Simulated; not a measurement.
# LaAlF3, r2SCAN: a self-consistent calculation at fixed positions

Program: an electronic-structure code (development build), plane waves with its own PAW datasets. The cell is a known structure type with other elements put in, at an estimated volume. It was generated, and needn't be a real material.

## Input

Lengths are in Å, energies in eV and positions fractional. Keys for the starting density, mixing and convergence are left out.

```yaml
crystal:
  lattice:
    - [3.913214, 0.0, 0.0]
    - [0.0, 3.913214, 0.0]
    - [0.0, 0.0, 3.913214]
  atoms:
    - { symbol: La, position: [0.0, 0.0, 0.0] }
    - { symbol: Al, position: [0.5, 0.5, 0.5] }
    - { symbol: F, position: [0.0, 0.5, 0.5] }
    - { symbol: F, position: [0.5, 0.0, 0.5] }
    - { symbol: F, position: [0.5, 0.5, 0.0] }
kpoints:
  mp_grid: { grid: [5, 5, 5], shift: [0.0, 0.0, 0.0] }
magnetization:
  spin_polarized: false
scf:
  occupations: { method: fermi_dirac }
  lower_state_search: "off"
hamiltonian:
  pseudopotentials: { kind: paw }
  xc: r2scan
basis:
  ecutwfc: 500
```

## Result

- Free energy: -9235.0679 eV per cell, -1847.0136 eV per atom (its zero depends on the PAW datasets)
- Energy extrapolated to zero smearing: -9235.0000 eV per cell
- Valence electrons: 35
- k-points at the start of the run: 10
- Spin: not polarised

Electrons near each atom are the smooth valence density's integral over a sphere (radii in Å: La 1.40, Al 1.40, F 0.96). The spheres may overlap, only waves up to 11 Å⁻¹ are summed, and the values aren't ionic charges.

| Atom | Electrons |
|---|---|
| La 1 | 8.46 |
| Al 2 | 3.15 |
| F 3 | 6.81 |
| F 4 | 6.81 |
| F 5 | 6.81 |

Long-wave Fourier components of the smooth valence density, as its integral over the cell times exp(-iG·r), in electrons:

| h k l | d, Å | Re | Im |
|---|---|---|---|
| 0 0 1 | 3.913 | -1.11 | 0.00 |
| 0 1 0 | 3.913 | -1.11 | 0.00 |
| 1 0 0 | 3.913 | -1.11 | 0.00 |
| 0 1 1 | 2.767 | -1.44 | 0.00 |
| 0 1 -1 | 2.767 | -1.44 | 0.00 |
| 1 0 1 | 2.767 | -1.44 | 0.00 |
| 1 0 -1 | 2.767 | -1.44 | 0.00 |
| 1 1 0 | 2.767 | -1.44 | 0.00 |
| 1 -1 0 | 2.767 | -1.44 | 0.00 |
| 1 1 1 | 2.259 | 15.5 | 0.00 |
| 1 1 -1 | 2.259 | 15.5 | 0.00 |
| 1 -1 1 | 2.259 | 15.5 | 0.00 |
| 1 -1 -1 | 2.259 | 15.5 | 0.00 |
| 0 0 2 | 1.957 | 13.0 | 0.00 |

This state isn't known to be the ground state.
